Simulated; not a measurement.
# Mn2S4K4, PBEsol +U: a self-consistent calculation at fixed positions

Program: an electronic-structure code (development build), plane waves with its own PAW datasets. The cell is strained, with displaced atoms. It was generated, and needn't be a real material.

## Input

Lengths are in Å, energies in eV and positions fractional. Keys for the starting density, mixing and convergence are left out.

```yaml
crystal:
  lattice:
    - [-0.091607, 0.079956, 6.012828]
    - [6.950699, 0.240021, -0.102771]
    - [3.739915, 6.133918, -2.976044]
  symmetry: { detect: false, time_reversal: true }
  atoms:
    - { symbol: Mn, position: [0.244246, 0.000192, 0.988543], spin: 4.5 }
    - { symbol: Mn, position: [0.746146, 0.996878, 0.001048], spin: 4.5 }
    - { symbol: S, position: [0.903136, 0.299551, 0.793197] }
    - { symbol: S, position: [0.088469, 0.708364, 0.2] }
    - { symbol: S, position: [0.593939, 0.090292, 0.203378] }
    - { symbol: S, position: [0.402109, 0.911098, 0.787323] }
    - { symbol: K, position: [0.151386, 0.20071, 0.295543] }
    - { symbol: K, position: [0.848736, 0.805617, 0.703665] }
    - { symbol: K, position: [0.349849, 0.492835, 0.694134] }
    - { symbol: K, position: [0.64402, 0.516351, 0.287844] }
kpoints:
  mp_grid: { grid: [4, 3, 3], shift: [0.0, 0.5, 0.0] }
magnetization:
  spin_polarized: true
scf:
  occupations: { method: fermi_dirac }
  lower_state_search: standard
hamiltonian:
  pseudopotentials: { kind: paw }
  xc: pbesol
  hubbard:
    projectors: all-electron-ortho-atomic
    sites: [{ species: Mn, l: d, u_eff: 3.53 }]
    double_counting: amf
basis:
  ecutwfc: 420
```

## Result

- Free energy: -17352.4522 eV per cell, -1735.2452 eV per atom (its zero depends on the PAW datasets)
- Energy extrapolated to zero smearing: -17352.4522 eV per cell
- Valence electrons: 90
- k-points at the start of the run: 19
- Spin: collinear
- Total spin moment of the cell: about 0.0 μB

Electrons near each atom are the smooth valence density's integral over a sphere (radii in Å: Mn 1.40, S 1.32, K 1.40). The spheres may overlap, only waves up to 11 Å⁻¹ are summed, and the values aren't ionic charges. The spin moments are the program's own, from other spheres that don't overlap.

| Atom | Electrons | Spin moment, μB |
|---|---|---|
| Mn 1 | 14.38 | -0.77 |
| Mn 2 | 14.41 | 0.78 |
| S 3 | 5.41 | 0.01 |
| S 4 | 5.45 | 0.00 |
| S 5 | 5.35 | -0.01 |
| S 6 | 5.37 | 0.01 |
| K 7 | 7.86 | 0.00 |
| K 8 | 7.86 | 0.00 |
| K 9 | 7.87 | 0.00 |
| K 10 | 7.87 | 0.00 |

Long-wave Fourier components of the smooth valence density, as its integral over the cell times exp(-iG·r), in electrons:

| h k l | d, Å | Re | Im |
|---|---|---|---|
| 0 1 1 | 6.208 | 22.9 | 1.42 |
| 0 0 1 | 6.041 | 23.8 | 0.77 |
| 0 1 0 | 5.838 | 22.3 | 0.60 |
| 1 0 0 | 5.442 | -0.06 | -0.04 |
| 1 0 -1 | 5.320 | -0.47 | 0.45 |
| 1 -1 -1 | 4.614 | 0.05 | -0.04 |
| 1 1 0 | 4.472 | -1.57 | 0.06 |
| 1 1 1 | 3.716 | -4.91 | 0.04 |
| 1 -1 -2 | 3.713 | -7.20 | 0.50 |
| 1 -1 0 | 3.622 | 6.87 | 0.20 |
| 0 1 2 | 3.596 | 32.8 | 2.14 |
| 1 1 -1 | 3.484 | 4.94 | -0.49 |
| 0 2 1 | 3.467 | 3.03 | 1.35 |
| 1 0 1 | 3.390 | 1.20 | 0.83 |

This state isn't known to be the ground state.
